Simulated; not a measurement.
# Ga2Ti6, r2SCAN: a self-consistent calculation at fixed positions

Program: an electronic-structure code (development build), plane waves with its own PAW datasets. The cell is a known structure type with other elements put in, at an estimated volume. It was generated, and needn't be a real material.

## Input

Lengths are in Å, energies in eV and positions fractional. Keys for the starting density, mixing and convergence are left out.

```yaml
crystal:
  lattice:
    - [5.819989, 0.0, 0.0]
    - [2.90999, 5.040258, 0.0]
    - [0.0, 0.0, 4.68423]
  atoms:
    - { symbol: Ga, position: [0.6666, 0.6667, 0.25] }
    - { symbol: Ga, position: [0.3333, 0.3333, 0.75] }
    - { symbol: Ti, position: [0.167, 0.666, 0.25] }
    - { symbol: Ti, position: [0.334, 0.833, 0.75] }
    - { symbol: Ti, position: [0.167, 0.167, 0.25] }
    - { symbol: Ti, position: [0.833, 0.334, 0.75] }
    - { symbol: Ti, position: [0.666, 0.167, 0.25] }
    - { symbol: Ti, position: [0.833, 0.833, 0.75] }
kpoints:
  mp_grid: { grid: [4, 4, 4], shift: [0.0, 0.0, 0.0] }
magnetization:
  spin_polarized: false
scf:
  occupations: { method: methfessel_paxton, width: 0.0221 }
  lower_state_search: "off"
hamiltonian:
  pseudopotentials: { kind: paw }
  xc: r2scan
basis:
  ecutwfc: 500
```

## Result

- Free energy: -22609.3909 eV per cell, -2826.1739 eV per atom (its zero depends on the PAW datasets)
- Energy extrapolated to zero smearing: -22609.3908 eV per cell
- Valence electrons: 98
- k-points at the start of the run: 21
- Spin: not polarised

Electrons near each atom are the smooth valence density's integral over a sphere (radii in Å: Ga 1.40, Ti 1.40). The spheres may overlap, only waves up to 11 Å⁻¹ are summed, and the values aren't ionic charges.

| Atom | Electrons |
|---|---|
| Ga 1 | 12.22 |
| Ga 2 | 12.22 |
| Ti 3 | 10.85 |
| Ti 4 | 10.85 |
| Ti 5 | 10.85 |
| Ti 6 | 10.85 |
| Ti 7 | 10.85 |
| Ti 8 | 10.85 |

Long-wave Fourier components of the smooth valence density, as its integral over the cell times exp(-iG·r), in electrons:

| h k l | d, Å | Re | Im |
|---|---|---|---|
| 1 0 0 | 5.040 | -1.55 | 0.00 |
| 1 1 0 | 5.040 | -1.55 | 0.00 |
| 0 1 0 | 5.040 | -1.54 | 0.00 |
| 1 0 1 | 3.431 | 2.93 | 0.01 |
| 1 0 -1 | 3.431 | -2.93 | -0.01 |
| 1 1 1 | 3.431 | -2.93 | -0.01 |
| 1 1 -1 | 3.431 | 2.93 | 0.01 |
| 0 1 1 | 3.431 | 2.94 | 0.00 |
| 0 1 -1 | 3.431 | -2.94 | 0.00 |
| 2 1 0 | 2.910 | 3.92 | 0.01 |
| 1 2 0 | 2.910 | 3.93 | 0.01 |
| 1 -1 0 | 2.910 | 3.93 | 0.01 |
| 2 0 0 | 2.520 | -26.9 | -0.01 |
| 2 2 0 | 2.520 | -26.9 | -0.01 |

This state isn't known to be the ground state.
